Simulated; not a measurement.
# Tb2Sb2, PBE: a self-consistent calculation at fixed positions

Program: an electronic-structure code (development build), plane waves with its own PAW datasets. The cell matches entry 1537716 of the Crystallography Open Database, at 0.996 times its volume per atom.

## Input

Lengths are in Å, energies in eV and positions fractional. Keys for the starting density, mixing and convergence are left out.

```yaml
crystal:
  lattice:
    - [3.08077558, 6.16155116, 3.08077558]
    - [3.08077558, 0.0, 3.08077558]
    - [-3.08077558, 0.0, 3.08077558]
  atoms:
    - { symbol: Tb, position: [0.0, 0.5, 0.5], spin: 6.0 }
    - { symbol: Tb, position: [0.5, 0.5, 0.0], spin: -6.0 }
    - { symbol: Sb, position: [0.0, 0.0, 0.0] }
    - { symbol: Sb, position: [0.5, 0.0, 0.5] }
kpoints:
  mp_grid: { grid: [3, 5, 4], shift: [0.5, 0.0, 0.5] }
magnetization:
  spin_polarized: true
scf:
  occupations: { method: fermi_dirac }
hamiltonian:
  pseudopotentials: { kind: paw }
  xc: pbe
basis:
  ecutwfc: 420
```

## Result

- Free energy: -32860.9985 eV per cell, -8215.2496 eV per atom (its zero depends on the PAW datasets)
- Energy extrapolated to zero smearing: -32860.8505 eV per cell
- Valence electrons: 68
- k-points at the start of the run: 16
- Spin: collinear
- Total spin moment of the cell: about 0.0 μB

Electrons near each atom are the smooth valence density's integral over a sphere (radii in Å: Tb 1.40, Sb 1.40). The spheres may overlap, only waves up to 11 Å⁻¹ are summed, and the values aren't ionic charges. The spin moments are the program's own, from other spheres that don't overlap.

| Atom | Electrons | Spin moment, μB |
|---|---|---|
| Tb 1 | 16.74 | 5.85 |
| Tb 2 | 16.74 | -5.85 |
| Sb 3 | 13.33 | -0.01 |
| Sb 4 | 13.33 | 0.01 |

Long-wave Fourier components of the smooth valence density, as its integral over the cell times exp(-iG·r), in electrons:

| h k l | d, Å | Re | Im |
|---|---|---|---|
| 0 1 0 | 3.557 | -5.51 | 0.00 |
| 1 0 1 | 3.557 | -5.52 | 0.00 |
| 1 0 -1 | 3.557 | -5.52 | 0.00 |
| 2 1 0 | 3.557 | -5.51 | 0.00 |
| 1 1 1 | 3.081 | 41.7 | 0.00 |
| 1 1 -1 | 3.081 | 41.7 | 0.00 |
| 2 0 0 | 3.081 | 41.6 | 0.00 |
| 2 2 0 | 2.178 | 29.9 | 0.00 |
| 0 0 2 | 2.178 | 29.9 | 0.00 |
| 1 -1 1 | 2.178 | 29.9 | 0.00 |
| 1 -1 -1 | 2.178 | 29.9 | 0.00 |
| 3 1 1 | 2.178 | 29.9 | 0.00 |
| 3 1 -1 | 2.178 | 29.9 | 0.00 |
| 0 1 -2 | 1.858 | -3.27 | 0.00 |

This state isn't known to be the ground state. An open f shell has many self-consistent states, and a run often ends in a higher one.
